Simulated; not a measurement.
# Lu4Ba3O8, PBE: a self-consistent calculation at fixed positions

Program: an electronic-structure code (development build), plane waves with its own PAW datasets. The cell is a crystal's, with a point defect. It was generated, and needn't be a real material.

## Input

Lengths are in Å, energies in eV and positions fractional. Keys for the starting density, mixing and convergence are left out.

```yaml
crystal:
  lattice:
    - [3.012047, 5.278703, 0.009445]
    - [-3.012668, 5.279062, 0.029344]
    - [-0.027022, -3.488612, 8.230982]
  atoms:
    - { symbol: Lu, position: [0.44957, 0.422278, 0.318703] }
    - { symbol: Ba, position: [0.000323, 0.996745, 0.9857] }
    - { symbol: Lu, position: [0.862466, 0.895261, 0.611229] }
    - { symbol: Ba, position: [0.168427, 0.186178, 0.534811] }
    - { symbol: Lu, position: [0.713153, 0.746481, 0.20454] }
    - { symbol: Lu, position: [0.305664, 0.323975, 0.954321] }
    - { symbol: Ba, position: [0.57484, 0.615135, 0.749197] }
    - { symbol: O, position: [0.128938, 0.044488, 0.761771] }
    - { symbol: O, position: [0.596475, 0.163377, 0.767169] }
    - { symbol: O, position: [0.066733, 0.581703, 0.76582] }
    - { symbol: O, position: [0.116923, 0.595131, 0.428526] }
    - { symbol: O, position: [0.712788, 0.10171, 0.404818] }
    - { symbol: O, position: [0.607168, 0.71528, 0.438347] }
    - { symbol: O, position: [0.050486, 0.464825, 0.092432] }
    - { symbol: O, position: [0.56408, 0.066404, 0.114652] }
kpoints:
  mp_grid: { grid: [4, 4, 3], shift: [0.5, 0.5, 0.0] }
magnetization:
  spin_polarized: false
scf:
  occupations: { method: fermi_dirac }
  lower_state_search: "off"
hamiltonian:
  pseudopotentials: { kind: paw }
  xc: pbe
basis:
  ecutwfc: 420
```

## Result

- Free energy: -81340.1122 eV per cell, -5422.6741 eV per atom (its zero depends on the PAW datasets)
- Energy extrapolated to zero smearing: -81340.1102 eV per cell
- Valence electrons: 178
- k-points at the start of the run: 24
- Spin: not polarised

Electrons near each atom are the smooth valence density's integral over a sphere (radii in Å: Lu 1.40, Ba 1.40, O 0.95). The spheres may overlap, only waves up to 11 Å⁻¹ are summed, and the values aren't ionic charges.

| Atom | Electrons |
|---|---|
| Lu 1 | 23.30 |
| Ba 2 | 7.49 |
| Lu 3 | 23.30 |
| Ba 4 | 7.45 |
| Lu 5 | 23.11 |
| Lu 6 | 23.31 |
| Ba 7 | 7.39 |
| O 8 | 5.72 |
| O 9 | 5.68 |
| O 10 | 5.68 |
| O 11 | 5.66 |
| O 12 | 5.76 |
| O 13 | 5.65 |
| O 14 | 5.73 |
| O 15 | 5.78 |

Long-wave Fourier components of the smooth valence density, as its integral over the cell times exp(-iG·r), in electrons:

| h k l | d, Å | Re | Im |
|---|---|---|---|
| 0 0 1 | 8.244 | -3.11 | -8.66 |
| 1 1 -1 | 5.155 | -21.3 | -14.9 |
| 0 1 0 | 5.129 | -6.31 | 2.01 |
| 1 0 0 | 5.117 | -11.8 | 9.93 |
| 1 1 0 | 4.868 | -25.5 | 50.8 |
| 1 0 -1 | 4.822 | -18.7 | -52.4 |
| 0 1 -1 | 4.803 | -17.7 | -45.1 |
| 0 0 2 | 4.122 | -8.29 | -0.29 |
| 0 1 1 | 4.013 | -0.97 | 4.13 |
| 1 1 -2 | 4.000 | -1.50 | -13.1 |
| 1 0 1 | 3.990 | 8.01 | 8.43 |
| 1 1 1 | 3.623 | -23.6 | 3.89 |
| 1 0 -2 | 3.598 | -14.1 | 1.55 |
| 0 1 -2 | 3.578 | -20.6 | 9.07 |

This state isn't known to be the ground state.
